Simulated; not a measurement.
# O12W2Ba4Ni2, PBE +U: a self-consistent calculation at fixed positions

Program: an electronic-structure code (development build), plane waves with its own PAW datasets. The cell matches entry 1537303 of the Crystallography Open Database, at 0.974 times its volume per atom.

## Input

Lengths are in Å, energies in eV and positions fractional. Keys for the starting density, mixing and convergence are left out.

```yaml
crystal:
  lattice:
    - [3.99787207, 3.99787207, 7.99574414]
    - [7.99574414, 3.99787207, 3.99787207]
    - [3.99787207, 7.99574414, 3.99787207]
  atoms:
    - { symbol: O, position: [0.385, 0.845, 0.385] }
    - { symbol: O, position: [0.885, 0.345, 0.885] }
    - { symbol: O, position: [0.385, 0.385, 0.845] }
    - { symbol: O, position: [0.885, 0.885, 0.345] }
    - { symbol: O, position: [0.115, 0.655, 0.115] }
    - { symbol: O, position: [0.615, 0.155, 0.615] }
    - { symbol: O, position: [0.115, 0.115, 0.655] }
    - { symbol: O, position: [0.615, 0.615, 0.155] }
    - { symbol: O, position: [0.345, 0.885, 0.885] }
    - { symbol: O, position: [0.845, 0.385, 0.385] }
    - { symbol: O, position: [0.155, 0.615, 0.615] }
    - { symbol: O, position: [0.655, 0.115, 0.115] }
    - { symbol: W, position: [0.0, 0.0, 0.0] }
    - { symbol: W, position: [0.5, 0.5, 0.5] }
    - { symbol: Ba, position: [0.125, 0.125, 0.125] }
    - { symbol: Ba, position: [0.625, 0.625, 0.625] }
    - { symbol: Ba, position: [0.375, 0.375, 0.375] }
    - { symbol: Ba, position: [0.875, 0.875, 0.875] }
    - { symbol: Ni, position: [0.25, 0.25, 0.25] }
    - { symbol: Ni, position: [0.75, 0.75, 0.75] }
kpoints:
  mp_grid: { grid: [4, 4, 4], shift: [0.0, 0.0, 0.0] }
magnetization:
  spin_polarized: true
scf:
  occupations: { method: fermi_dirac }
hamiltonian:
  pseudopotentials: { kind: paw }
  xc: pbe
  hubbard: { projectors: atomic, sites: [{ species: Ni, l: d, u_eff: 5.72 }] }
total_charge: 2
basis:
  ecutwfc: 420
```

## Result

- Free energy: -63090.2481 eV per cell, -3154.5124 eV per atom (its zero depends on the PAW datasets)
- Energy extrapolated to zero smearing: -63090.0525 eV per cell
- Valence electrons: 174
- k-points at the start of the run: 13
- Spin: collinear
- Total spin moment of the cell: about 2.8 μB

Electrons near each atom are the smooth valence density's integral over a sphere (radii in Å: O 0.95, W 1.40, Ba 1.40, Ni 1.38). The spheres may overlap, only waves up to 11 Å⁻¹ are summed, and the values aren't ionic charges. The spin moments are the program's own, from other spheres that don't overlap.

| Atom | Electrons | Spin moment, μB |
|---|---|---|
| O 1 | 5.75 | -0.06 |
| O 2 | 5.75 | -0.06 |
| O 3 | 5.75 | -0.06 |
| O 4 | 5.75 | -0.06 |
| O 5 | 5.75 | -0.06 |
| O 6 | 5.75 | -0.06 |
| O 7 | 5.75 | -0.06 |
| O 8 | 5.75 | -0.06 |
| O 9 | 5.75 | -0.06 |
| O 10 | 5.75 | -0.06 |
| O 11 | 5.75 | -0.06 |
| O 12 | 5.75 | -0.06 |
| W 13 | 14.40 | 0.02 |
| W 14 | 14.40 | 0.02 |
| Ba 15 | 7.39 | 0.00 |
| Ba 16 | 7.39 | 0.00 |
| Ba 17 | 7.39 | 0.00 |
| Ba 18 | 7.39 | 0.00 |
| Ni 19 | 17.12 | 1.70 |
| Ni 20 | 17.12 | 1.70 |

Long-wave Fourier components of the smooth valence density, as its integral over the cell times exp(-iG·r), in electrons:

| h k l | d, Å | Re | Im |
|---|---|---|---|
| 1 0 1 | 4.616 | -2.80 | 0.00 |
| 1 1 0 | 4.616 | -2.80 | 0.00 |
| 2 2 2 | 4.616 | -2.80 | 0.00 |
| 0 1 1 | 4.616 | -2.80 | 0.00 |
| 2 1 1 | 3.998 | 48.4 | 0.00 |
| 1 1 2 | 3.998 | 48.4 | 0.00 |
| 1 2 1 | 3.998 | 48.4 | 0.00 |
| 3 2 3 | 2.827 | 35.4 | 0.00 |
| 3 3 2 | 2.827 | 35.4 | 0.00 |
| 0 1 -1 | 2.827 | 35.4 | 0.00 |
| 1 0 -1 | 2.827 | 35.4 | 0.00 |
| 1 -1 0 | 2.827 | 35.4 | 0.00 |
| 2 3 3 | 2.827 | 35.4 | 0.00 |
| 0 0 2 | 2.411 | -14.8 | 0.00 |

This state isn't known to be the ground state.
